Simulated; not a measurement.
# Ba2CaTeP6, PBE with spin-orbit coupling: a self-consistent calculation at fixed positions

Program: an electronic-structure code (development build), plane waves with its own PAW datasets. The cell is a known structure type with other elements put in, at an estimated volume. It was generated, and needn't be a real material.

## Input

Lengths are in Å, energies in eV and positions fractional. Keys for the starting density, mixing and convergence are left out.

```yaml
crystal:
  lattice:
    - [0.0, 4.640679, 4.640679]
    - [4.640679, 0.0, 4.640679]
    - [4.640679, 4.640679, 0.0]
  atoms:
    - { symbol: Ba, position: [0.25, 0.25, 0.25] }
    - { symbol: Ba, position: [0.75, 0.75, 0.75] }
    - { symbol: Ca, position: [0.0, 0.0, 0.0] }
    - { symbol: Te, position: [0.5, 0.5, 0.5] }
    - { symbol: P, position: [0.731, 0.269, 0.269] }
    - { symbol: P, position: [0.269, 0.731, 0.269] }
    - { symbol: P, position: [0.269, 0.731, 0.731] }
    - { symbol: P, position: [0.731, 0.269, 0.731] }
    - { symbol: P, position: [0.269, 0.269, 0.731] }
    - { symbol: P, position: [0.731, 0.731, 0.269] }
kpoints:
  mp_grid: { grid: [4, 4, 4], shift: [0.0, 0.0, 0.0] }
magnetization:
  noncollinear: true
  spin_orbit: true
scf:
  occupations: { method: cold, width: 0.0887 }
hamiltonian:
  pseudopotentials: { kind: paw_fr }
  xc: pbe
basis:
  ecutwfc: 420
```

## Result

- Free energy: -25233.6165 eV per cell, -2523.3616 eV per atom (its zero depends on the PAW datasets)
- Energy extrapolated to zero smearing: -25233.6104 eV per cell
- Valence electrons: 76
- k-points at the start of the run: 8
- Spin: spinor wavefunctions, with every site's spin moment under 0.01 μB

Electrons near each atom are the smooth valence density's integral over a sphere (radii in Å: Ba 1.40, Ca 1.40, Te 1.40, P 1.39). The spheres may overlap, only waves up to 11 Å⁻¹ are summed, and the values aren't ionic charges.

| Atom | Electrons |
|---|---|
| Ba 1 | 7.44 |
| Ba 2 | 7.44 |
| Ca 3 | 9.16 |
| Te 4 | 15.89 |
| P 5 | 4.87 |
| P 6 | 4.87 |
| P 7 | 4.87 |
| P 8 | 4.87 |
| P 9 | 4.87 |
| P 10 | 4.87 |

Long-wave Fourier components of the smooth valence density, as its integral over the cell times exp(-iG·r), in electrons:

| h k l | d, Å | Re | Im |
|---|---|---|---|
| 0 0 1 | 5.359 | -7.64 | 0.00 |
| 0 1 0 | 5.359 | -7.64 | 0.00 |
| 1 0 0 | 5.359 | -7.64 | 0.00 |
| 1 1 1 | 5.359 | -7.64 | 0.00 |
| 0 1 1 | 4.641 | 14.5 | 0.00 |
| 1 0 1 | 4.641 | 14.5 | 0.00 |
| 1 1 0 | 4.641 | 14.5 | 0.00 |
| 0 1 -1 | 3.281 | 20.0 | 0.00 |
| 1 0 -1 | 3.281 | 20.0 | 0.00 |
| 1 1 2 | 3.281 | 20.0 | 0.00 |
| 1 -1 0 | 3.281 | 20.0 | 0.00 |
| 1 2 1 | 3.281 | 20.0 | 0.00 |
| 2 1 1 | 3.281 | 20.0 | 0.00 |
| 0 1 2 | 2.798 | -3.12 | 0.00 |

This state isn't known to be the ground state.
